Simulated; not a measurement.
# Ir2Ga2, PBE: a self-consistent calculation at fixed positions

Program: an electronic-structure code (development build), plane waves with its own PAW datasets. The cell is a known structure type with other elements put in, at an estimated volume. It was generated, and needn't be a real material.

## Input

Lengths are in Å, energies in eV and positions fractional. Keys for the starting density, mixing and convergence are left out.

```yaml
crystal:
  lattice:
    - [1.76536997, 3.05770891, 0.0]
    - [-1.76536997, 3.05770891, 0.0]
    - [0.0, 0.0, 4.77725109]
  atoms:
    - { symbol: Ir, position: [0.0, 0.0, 0.0], spin: 1, spin_axis: [1.0, 0.0, 0.0] }
    - { symbol: Ir, position: [0.0, 0.0, 0.5], spin: 1, spin_axis: [1.0, 0.0, 0.0] }
    - { symbol: Ga, position: [0.33333, 0.33334, 0.25] }
    - { symbol: Ga, position: [0.66666, 0.66667, 0.75] }
kpoints:
  mp_grid: { grid: [6, 6, 4], shift: [0.0, 0.0, 0.0] }
magnetization:
  noncollinear: true
  spin_orbit: false
  spin_spiral: { q: [0.166667, 0.0, 0.0] }
scf:
  occupations: { method: fermi_dirac, width: 0.0191 }
hamiltonian:
  pseudopotentials: { kind: paw }
  xc: pbe
basis:
  ecutwfc: 420
```

## Result

- Free energy: -31433.4238 eV per cell, -7858.3560 eV per atom (its zero depends on the PAW datasets)
- Energy extrapolated to zero smearing: -31433.4226 eV per cell
- Valence electrons: 60
- k-points at the start of the run: 39
- Spin: spinor wavefunctions, with every site's spin moment under 0.01 μB

Electrons near each atom are the smooth valence density's integral over a sphere (radii in Å: Ir 1.40, Ga 1.40). The spheres may overlap, only waves up to 11 Å⁻¹ are summed, and the values aren't ionic charges.

| Atom | Electrons |
|---|---|
| Ir 1 | 16.89 |
| Ir 2 | 16.89 |
| Ga 3 | 13.37 |
| Ga 4 | 13.37 |

Long-wave Fourier components of the smooth valence density, as the integral over the cell of the density times exp(-iG·r), in electrons:

| h k l | d, Å | Re | Im |
|---|---|---|---|
| 0 1 0 | 3.058 | 11.2 | 0.00 |
| 1 0 0 | 3.058 | 11.2 | 0.00 |
| 1 1 0 | 3.058 | 11.2 | 0.00 |
| 0 1 1 | 2.575 | -14.3 | 0.00 |
| 0 1 -1 | 2.575 | 14.3 | 0.00 |
| 1 0 1 | 2.575 | -14.3 | 0.00 |
| 1 0 -1 | 2.575 | 14.3 | 0.00 |
| 1 1 1 | 2.575 | 14.3 | 0.00 |
| 1 1 -1 | 2.575 | -14.3 | 0.00 |
| 0 0 2 | 2.389 | -0.63 | 0.00 |
| 0 1 2 | 1.882 | 16.7 | 0.00 |
| 0 1 -2 | 1.882 | 16.7 | 0.00 |
| 1 0 2 | 1.882 | 16.7 | 0.00 |
| 1 0 -2 | 1.882 | 16.7 | 0.00 |

This state isn't known to be the ground state.
